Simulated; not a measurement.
# CrS2Li, PBE0: a self-consistent calculation at fixed positions

Program: an electronic-structure code (development build), plane waves with its own PAW datasets. The cell is strained, with displaced atoms. It was generated, and needn't be a real material.

## Input

Lengths are in Å, energies in eV and positions fractional. Keys for the starting density, mixing and convergence are left out.

```yaml
crystal:
  lattice:
    - [1.830397, 3.042966, -0.083242]
    - [-1.746444, 2.994495, -0.068396]
    - [-0.025862, -0.152501, 6.331297]
  atoms:
    - { symbol: Cr, position: [0.977189, 0.991696, 0.005944], spin: 3.0 }
    - { symbol: S, position: [0.280477, 0.343589, 0.224391] }
    - { symbol: S, position: [0.543158, 0.654959, 0.742788] }
    - { symbol: Li, position: [0.011679, 0.959985, 0.463976] }
kpoints:
  mp_grid: { grid: [6, 6, 3], shift: [0, 0, 0] }
magnetization:
  spin_polarized: true
scf:
  occupations: { method: fermi_dirac }
hamiltonian:
  pseudopotentials: { kind: paw }
  xc: pbe0
basis:
  ecutwfc: 420
```

## Result

- Free energy: -5391.3802 eV per cell, -1347.8451 eV per atom (its zero depends on the PAW datasets)
- Energy extrapolated to zero smearing: -5391.3802 eV per cell
- Valence electrons: 29
- k-points at the start of the run: 56
- Spin: collinear
- Total spin moment of the cell: about 3.0 μB

Electrons near each atom are the smooth valence density's integral over a sphere (radii in Å: Cr 1.40, S 1.32, Li 1.40). The spheres may overlap, only waves up to 11 Å⁻¹ are summed, and the values aren't ionic charges. The spin moments are the program's own, from other spheres that don't overlap.

| Atom | Electrons | Spin moment, μB |
|---|---|---|
| Cr 1 | 13.03 | 2.90 |
| S 2 | 5.46 | -0.08 |
| S 3 | 5.30 | -0.13 |
| Li 4 | 2.80 | 0.00 |

Long-wave Fourier components of the smooth valence density, as the integral over the cell of the density times exp(-iG·r), in electrons:

| h k l | d, Å | Re | Im |
|---|---|---|---|
| 0 0 1 | 6.325 | 10.6 | -0.92 |
| 0 0 2 | 3.163 | 5.56 | -1.08 |
| 1 0 0 | 3.113 | 8.00 | -0.87 |
| 0 1 0 | 3.040 | 8.10 | 0.93 |
| 1 1 0 | 3.015 | 9.89 | 1.50 |
| 1 0 -1 | 2.829 | 10.0 | 3.60 |
| 1 1 -1 | 2.775 | 2.77 | 0.12 |
| 0 1 -1 | 2.760 | 10.5 | 0.37 |
| 1 0 1 | 2.759 | 4.22 | -1.52 |
| 0 1 1 | 2.720 | 3.39 | -1.07 |
| 1 1 1 | 2.671 | 10.0 | 3.10 |
| 1 0 -2 | 2.255 | 10.4 | 1.47 |
| 1 1 -2 | 2.238 | 8.91 | 1.59 |
| 0 1 -2 | 2.212 | 10.3 | 0.35 |

This state isn't known to be the ground state. A hybrid can settle in a wrong state on a partly filled d or f shell, so these values are doubtful.
